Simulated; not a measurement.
# K2Cu2O4, a composed functional: a self-consistent calculation at fixed positions

Program: an electronic-structure code (development build), plane waves with its own PAW datasets. The cell is disordered. It was generated, and needn't be a real material.

## Input

Lengths are in Å, energies in eV and positions fractional. Keys for the starting density, mixing and convergence are left out.

```yaml
crystal:
  lattice:
    - [5.509738, -0.680589, -0.55355]
    - [0.288647, 4.667933, 0.012468]
    - [0.240089, -0.378926, 5.475877]
  atoms:
    - { symbol: K, position: [0.73266, 0.875771, 0.284958] }
    - { symbol: K, position: [0.918333, 0.331315, 0.879738] }
    - { symbol: Cu, position: [0.57183, 0.772533, 0.765139] }
    - { symbol: Cu, position: [0.137498, 0.827857, 0.652883] }
    - { symbol: O, position: [0.520087, 0.402468, 0.438104] }
    - { symbol: O, position: [0.292796, 0.648035, 0.329314] }
    - { symbol: O, position: [0.361411, 0.535964, 0.021529] }
    - { symbol: O, position: [0.373634, 0.178845, 0.838006] }
kpoints:
  mp_grid: { grid: [3, 4, 4], shift: [0.5, 0.0, 0.0] }
magnetization:
  spin_polarized: false
scf:
  occupations: { method: fermi_dirac, width: 0.0141 }
  lower_state_search: "off"
hamiltonian:
  pseudopotentials: { kind: paw }
  xc:
    exchange: { pbe: { weight: 1.0, kappa: 0.962, mu: 0.112 } }
    correlation: pbe
basis:
  ecutwfc: 420
```

## Result

- Free energy: -18399.0241 eV per cell, -2299.8780 eV per atom (its zero depends on the PAW datasets)
- Energy extrapolated to zero smearing: -18399.0222 eV per cell
- Valence electrons: 80
- k-points at the start of the run: 26
- Spin: not polarised

Electrons near each atom are the smooth valence density's integral over a sphere (radii in Å: K 1.40, Cu 1.40, O 0.95). The spheres may overlap, only waves up to 11 Å⁻¹ are summed, and the values aren't ionic charges.

| Atom | Electrons |
|---|---|
| K 1 | 7.89 |
| K 2 | 7.89 |
| Cu 3 | 18.22 |
| Cu 4 | 18.22 |
| O 5 | 5.28 |
| O 6 | 5.30 |
| O 7 | 5.31 |
| O 8 | 5.32 |

Long-wave Fourier components of the smooth valence density, as the integral over the cell of the density times exp(-iG·r), in electrons:

| h k l | d, Å | Re | Im |
|---|---|---|---|
| 1 0 0 | 5.561 | -13.4 | -7.69 |
| 0 0 1 | 5.476 | -4.00 | 26.5 |
| 0 1 0 | 4.658 | 1.43 | 27.7 |
| 1 0 -1 | 4.006 | -8.61 | 5.43 |
| 1 0 1 | 3.805 | 2.28 | 3.52 |
| 1 -1 0 | 3.689 | 2.28 | 8.06 |
| 0 1 -1 | 3.671 | 7.55 | -20.3 |
| 1 1 0 | 3.463 | 9.64 | -3.20 |
| 0 1 1 | 3.437 | -18.3 | -2.64 |
| 1 -1 1 | 3.087 | 5.85 | 9.24 |
| 1 1 -1 | 3.041 | -29.6 | -5.18 |
| 1 -1 -1 | 3.034 | -4.70 | 16.8 |
| 1 1 1 | 2.825 | 4.65 | -7.80 |
| 2 0 0 | 2.781 | 3.97 | -12.8 |

This state isn't known to be the ground state.
